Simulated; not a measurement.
# Se4CdMn2, PBE: a self-consistent calculation at fixed positions

Program: an electronic-structure code (development build), plane waves with its own PAW datasets. The cell is a known structure type with other elements put in, at an estimated volume. It was generated, and needn't be a real material.

## Input

Lengths are in Å, energies in eV and positions fractional. Keys for the starting density, mixing and convergence are left out.

```yaml
crystal:
  lattice:
    - [0.0, 5.77255, 0.0]
    - [5.77255, 0.0, 0.0]
    - [2.886275, 2.886275, -5.353407]
  atoms:
    - { symbol: Se, position: [0.37, 0.38, 0.74] }
    - { symbol: Se, position: [0.62, 0.11, 0.26] }
    - { symbol: Se, position: [0.89, 0.88, 0.74] }
    - { symbol: Se, position: [0.12, 0.63, 0.26] }
    - { symbol: Cd, position: [0.5, 0.5, 0.0] }
    - { symbol: Mn, position: [0.75, 0.25, 0.5] }
    - { symbol: Mn, position: [0.0, 0.0, 0.0] }
kpoints:
  mp_grid: { grid: [4, 4, 4], shift: [0.0, 0.0, 0.5] }
magnetization:
  spin_polarized: false
scf:
  occupations: { method: fermi_dirac, width: 0.0817 }
  lower_state_search: "off"
hamiltonian:
  pseudopotentials: { kind: paw }
  xc: pbe
basis:
  ecutwfc: 420
```

## Result

- Free energy: -37927.9468 eV per cell, -5418.2781 eV per atom (its zero depends on the PAW datasets)
- Energy extrapolated to zero smearing: -37927.8410 eV per cell
- Valence electrons: 114
- k-points at the start of the run: 12
- Spin: not polarised

Electrons near each atom are the smooth valence density's integral over a sphere (radii in Å: Se 1.40, Cd 1.40, Mn 1.40). The spheres may overlap, only waves up to 11 Å⁻¹ are summed, and the values aren't ionic charges.

| Atom | Electrons |
|---|---|
| Se 1 | 15.02 |
| Se 2 | 15.02 |
| Se 3 | 15.02 |
| Se 4 | 15.02 |
| Cd 5 | 18.97 |
| Mn 6 | 14.34 |
| Mn 7 | 14.37 |

Long-wave Fourier components of the smooth valence density, as its integral over the cell times exp(-iG·r), in electrons:

| h k l | d, Å | Re | Im |
|---|---|---|---|
| 0 0 1 | 5.353 | 13.8 | 0.00 |
| 0 1 0 | 5.081 | -2.92 | -11.7 |
| 0 1 1 | 5.081 | -2.92 | 11.7 |
| 1 0 0 | 5.081 | -2.92 | 11.7 |
| 1 0 1 | 5.081 | -2.92 | -11.7 |
| 1 1 1 | 4.082 | 15.7 | 0.00 |
| 1 -1 0 | 4.082 | 15.7 | 0.00 |
| 1 1 0 | 3.246 | 35.8 | 45.5 |
| 1 1 2 | 3.246 | 35.8 | -45.5 |
| 1 -1 1 | 3.246 | 35.8 | 45.5 |
| 1 -1 -1 | 3.246 | 35.8 | -45.5 |
| 0 1 2 | 3.036 | -4.18 | -11.2 |
| 0 1 -1 | 3.036 | -4.18 | 11.2 |
| 1 0 2 | 3.036 | -4.18 | 11.2 |

This state isn't known to be the ground state.
